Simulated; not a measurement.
# NBrH4, a composed functional: a self-consistent calculation at fixed positions

Program: an electronic-structure code (development build), plane waves with its own PAW datasets. The cell is strained, with displaced atoms. It was generated, and needn't be a real material.

## Input

Lengths are in Å, energies in eV and positions fractional. Keys for the starting density, mixing and convergence are left out.

```yaml
crystal:
  lattice:
    - [3.947352, 0.024399, 0.083624]
    - [0.024399, 3.908034, -0.034447]
    - [0.083624, -0.034447, 4.030328]
  atoms:
    - { symbol: "N", position: [0.005122, 0.00528, 0.993786] }
    - { symbol: Br, position: [0.499326, 0.503686, 0.497421] }
    - { symbol: H, position: [0.148117, 0.14541, 0.147056] }
    - { symbol: H, position: [0.145453, 0.850465, 0.846615] }
    - { symbol: H, position: [0.8492, 0.852312, 0.151183] }
    - { symbol: H, position: [0.855486, 0.146117, 0.860982] }
kpoints:
  mp_grid: { grid: [3, 3, 3], shift: [0, 0, 0] }
magnetization:
  spin_polarized: false
scf:
  occupations: { method: methfessel_paxton, width: 0.1397 }
hamiltonian:
  pseudopotentials: { kind: paw }
  xc: { exchange: pbesol, correlation: pbesol, exx: { coeff: 0.177 } }
basis:
  ecutwfc: 420
```

## Result

The hybrid ran on the mesh above. Its free energy and density were then corrected to a 5×5×5 mesh, by adding the change that a PBEsol run showed between the two meshes.

- Free energy: -3193.0768 eV per cell, -532.1795 eV per atom (its zero depends on the PAW datasets)
- Valence electrons: 16
- k-points at the start of the run: 14
- Spin: not polarised

Electrons near each atom are the smooth valence density's integral over a sphere (radii in Å: N 1.02, Br 1.40, H 0.66). The spheres may overlap, only waves up to 11 Å⁻¹ are summed, and the values aren't ionic charges.

| Atom | Electrons |
|---|---|
| N 1 | 5.73 |
| Br 2 | 6.12 |
| H 3 | 0.94 |
| H 4 | 1.00 |
| H 5 | 0.86 |
| H 6 | 1.00 |

Long-wave Fourier components of the smooth valence density, as the integral over the cell of the density times exp(-iG·r), in electrons:

| h k l | d, Å | Re | Im |
|---|---|---|---|
| 0 0 1 | 4.027 | 1.24 | 0.07 |
| 1 0 0 | 3.945 | 1.29 | -0.14 |
| 0 1 0 | 3.907 | 1.31 | -0.01 |
| 1 0 1 | 2.879 | 6.83 | 0.11 |
| 0 1 -1 | 2.829 | 6.64 | -0.36 |
| 1 1 0 | 2.794 | 6.51 | -0.26 |
| 0 1 1 | 2.780 | 6.45 | -0.03 |
| 1 0 -1 | 2.760 | 6.36 | -0.25 |
| 1 -1 0 | 2.758 | 6.40 | 0.08 |
| 1 -1 1 | 2.321 | 1.70 | -0.74 |
| 1 1 1 | 2.314 | 1.69 | 0.75 |
| 1 1 -1 | 2.277 | 1.69 | -1.05 |
| 1 -1 -1 | 2.232 | 1.71 | 0.70 |
| 0 0 2 | 2.014 | 2.66 | 0.21 |

This state isn't known to be the ground state.
